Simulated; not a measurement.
# Ga2CdS4, r2SCAN: a self-consistent calculation at fixed positions

Program: an electronic-structure code (development build), plane waves with its own PAW datasets. The cell matches entry 1537372 of the Crystallography Open Database, at 0.999 times its volume per atom.

## Input

Lengths are in Å, energies in eV and positions fractional. Keys for the starting density, mixing and convergence are left out.

```yaml
crystal:
  lattice:
    - [0.0, 5.574903, 0.0]
    - [5.574903, 0.0, 0.0]
    - [2.787452, 2.787452, -5.036009]
  atoms:
    - { symbol: Ga, position: [0.5, 0.5, 0.0] }
    - { symbol: Ga, position: [0.75, 0.25, 0.5] }
    - { symbol: Cd, position: [0.0, 0.0, 0.0] }
    - { symbol: S, position: [0.4, 0.41, 0.72] }
    - { symbol: S, position: [0.59, 0.12, 0.28] }
    - { symbol: S, position: [0.88, 0.87, 0.72] }
    - { symbol: S, position: [0.13, 0.6, 0.28] }
kpoints:
  mp_grid: { grid: [4, 4, 4], shift: [0.0, 0.0, 0.5] }
magnetization:
  spin_polarized: false
scf:
  occupations: { method: fermi_dirac, width: 0.0346 }
  lower_state_search: "off"
hamiltonian:
  pseudopotentials: { kind: paw }
  xc: r2scan
basis:
  ecutwfc: 500
```

## Result

- Free energy: -19477.8190 eV per cell, -2782.5456 eV per atom (its zero depends on the PAW datasets)
- Energy extrapolated to zero smearing: -19477.8190 eV per cell
- Valence electrons: 70
- k-points at the start of the run: 12
- Spin: not polarised

Electrons near each atom are the smooth valence density's integral over a sphere (radii in Å: Ga 1.40, Cd 1.40, S 1.32). The spheres may overlap, only waves up to 11 Å⁻¹ are summed, and the values aren't ionic charges.

| Atom | Electrons |
|---|---|
| Ga 1 | 12.18 |
| Ga 2 | 12.29 |
| Cd 3 | 18.78 |
| S 4 | 5.38 |
| S 5 | 5.38 |
| S 6 | 5.38 |
| S 7 | 5.38 |

Long-wave Fourier components of the smooth valence density, as its integral over the cell times exp(-iG·r), in electrons:

| h k l | d, Å | Re | Im |
|---|---|---|---|
| 0 0 1 | 5.036 | 13.6 | 0.00 |
| 0 1 0 | 4.878 | 4.83 | -10.5 |
| 0 1 1 | 4.878 | 4.83 | 10.5 |
| 1 0 0 | 4.878 | 4.83 | 10.5 |
| 1 0 1 | 4.878 | 4.83 | -10.5 |
| 1 1 1 | 3.942 | 15.6 | 0.00 |
| 1 -1 0 | 3.942 | 15.6 | 0.00 |
| 1 1 2 | 3.104 | 32.1 | -10.9 |
| 1 1 0 | 3.104 | 32.1 | 10.9 |
| 1 -1 1 | 3.104 | 32.1 | 10.9 |
| 1 -1 -1 | 3.104 | 32.1 | -10.9 |
| 0 1 2 | 2.876 | 5.11 | -8.82 |
| 0 1 -1 | 2.876 | 5.11 | 8.82 |
| 1 0 2 | 2.876 | 5.11 | 8.82 |

This state isn't known to be the ground state.
